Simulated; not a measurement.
# Zr2Mo4, r2SCAN: a self-consistent calculation at fixed positions

Program: an electronic-structure code (development build), plane waves with its own PAW datasets. The cell is strained, with displaced atoms. It was generated, and needn't be a real material.

## Input

Lengths are in Å, energies in eV and positions fractional. Keys for the starting density, mixing and convergence are left out.

```yaml
crystal:
  lattice:
    - [0.043294, 3.800281, 3.815917]
    - [4.016994, -0.026614, 3.885825]
    - [3.993868, 3.847064, -0.003489]
  atoms:
    - { symbol: Zr, position: [0.993773, 0.009793, 0.005193] }
    - { symbol: Zr, position: [0.265923, 0.222115, 0.253497] }
    - { symbol: Mo, position: [0.637625, 0.62728, 0.609936] }
    - { symbol: Mo, position: [0.137664, 0.597021, 0.624978] }
    - { symbol: Mo, position: [0.625857, 0.630415, 0.116088] }
    - { symbol: Mo, position: [0.622598, 0.125659, 0.635697] }
kpoints:
  mp_grid: { grid: [4, 4, 4], shift: [0.0, 0.0, 0.0] }
magnetization:
  spin_polarized: false
scf:
  occupations: { method: tetrahedron }
  lower_state_search: "off"
hamiltonian:
  pseudopotentials: { kind: paw }
  xc: r2scan
basis:
  ecutwfc: 500
```

## Result

- Free energy: -28260.6428 eV per cell, -4710.1071 eV per atom (its zero depends on the PAW datasets)
- Valence electrons: 80
- k-points at the start of the run: 36
- Spin: not polarised

Electrons near each atom are the smooth valence density's integral over a sphere (radii in Å: Zr 1.40, Mo 1.40). The spheres may overlap, only waves up to 11 Å⁻¹ are summed, and the values aren't ionic charges.

| Atom | Electrons |
|---|---|
| Zr 1 | 9.85 |
| Zr 2 | 9.85 |
| Mo 3 | 12.67 |
| Mo 4 | 12.71 |
| Mo 5 | 12.66 |
| Mo 6 | 12.68 |

Long-wave Fourier components of the smooth valence density, as the integral over the cell of the density times exp(-iG·r), in electrons:

| h k l | d, Å | Re | Im |
|---|---|---|---|
| 0 1 0 | 4.538 | -5.88 | 5.00 |
| 0 0 1 | 4.503 | -6.41 | 6.37 |
| 1 1 1 | 4.494 | -6.46 | -7.31 |
| 1 0 0 | 4.429 | -7.34 | 6.72 |
| 0 1 1 | 3.983 | 3.08 | -1.75 |
| 1 1 0 | 3.852 | -2.31 | -0.73 |
| 1 0 1 | 3.836 | -0.02 | 0.93 |
| 1 2 1 | 2.793 | 10.3 | 2.90 |
| 1 1 2 | 2.771 | 10.5 | -1.66 |
| 1 -1 0 | 2.756 | 10.5 | 0.47 |
| 1 0 -1 | 2.746 | 10.3 | 0.34 |
| 0 1 -1 | 2.744 | 10.2 | 1.54 |
| 2 1 1 | 2.692 | 10.2 | -0.08 |
| 0 2 1 | 2.398 | 9.36 | 12.7 |

This state isn't known to be the ground state.
